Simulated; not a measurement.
# BeCu3S4, a composed functional: a self-consistent calculation at fixed positions

Program: an electronic-structure code (development build), plane waves with its own PAW datasets. The cell is a known structure type with other elements put in, at an estimated volume. It was generated, and needn't be a real material.

## Input

Lengths are in Å, energies in eV and positions fractional. Keys for the starting density, mixing and convergence are left out.

```yaml
crystal:
  lattice:
    - [5.2902846, 0.0, 0.0]
    - [0.0, 5.2902846, 0.0]
    - [0.0, 0.0, 5.2902846]
  atoms:
    - { symbol: Be, position: [0.0, 0.0, 0.0] }
    - { symbol: Cu, position: [0.5, 0.0, 0.0] }
    - { symbol: Cu, position: [0.0, 0.5, 0.0] }
    - { symbol: Cu, position: [0.0, 0.0, 0.5] }
    - { symbol: S, position: [0.235, 0.235, 0.235] }
    - { symbol: S, position: [0.235, 0.765, 0.765] }
    - { symbol: S, position: [0.765, 0.765, 0.235] }
    - { symbol: S, position: [0.765, 0.235, 0.765] }
kpoints:
  mp_grid: { grid: [2, 2, 2], shift: [0, 0, 0] }
magnetization:
  spin_polarized: false
scf:
  occupations: { method: fermi_dirac }
hamiltonian:
  pseudopotentials: { kind: paw }
  xc:
    exchange: pbe
    correlation: pbe
    exx: { coeff: 0.383, omega: 0.125 }
basis:
  ecutwfc: 420
```

## Result

The hybrid ran on the mesh above. Its free energy and density were then corrected to a 4×4×4 mesh, by adding the change that a PBE run showed between the two meshes.

- Free energy: -23576.7497 eV per cell, -2947.0937 eV per atom (its zero depends on the PAW datasets)
- Valence electrons: 83
- k-points at the start of the run: 4
- Spin: not polarised

Electrons near each atom are the smooth valence density's integral over a sphere (radii in Å: Be 1.31, Cu 1.40, S 1.32). The spheres may overlap, only waves up to 11 Å⁻¹ are summed, and the values aren't ionic charges.

| Atom | Electrons |
|---|---|
| Be 1 | 2.38 |
| Cu 2 | 18.99 |
| Cu 3 | 18.99 |
| Cu 4 | 18.99 |
| S 5 | 5.41 |
| S 6 | 5.41 |
| S 7 | 5.41 |
| S 8 | 5.41 |

Long-wave Fourier components of the smooth valence density, as its integral over the cell times exp(-iG·r), in electrons:

| h k l | d, Å | Re | Im |
|---|---|---|---|
| 0 0 1 | 5.290 | 20.2 | 0.00 |
| 0 1 0 | 5.290 | 20.2 | 0.00 |
| 1 0 0 | 5.290 | 20.2 | 0.00 |
| 0 1 1 | 3.741 | -14.8 | 0.00 |
| 0 1 -1 | 3.741 | -14.8 | 0.00 |
| 1 0 1 | 3.741 | -14.8 | 0.00 |
| 1 0 -1 | 3.741 | -14.8 | 0.00 |
| 1 1 0 | 3.741 | -14.8 | 0.00 |
| 1 -1 0 | 3.741 | -14.8 | 0.00 |
| 1 1 1 | 3.054 | -43.5 | 10.5 |
| 1 1 -1 | 3.054 | -43.5 | -10.5 |
| 1 -1 1 | 3.054 | -43.5 | -10.5 |
| 1 -1 -1 | 3.054 | -43.5 | 10.5 |
| 0 0 2 | 2.645 | 33.6 | 0.00 |

This state isn't known to be the ground state.
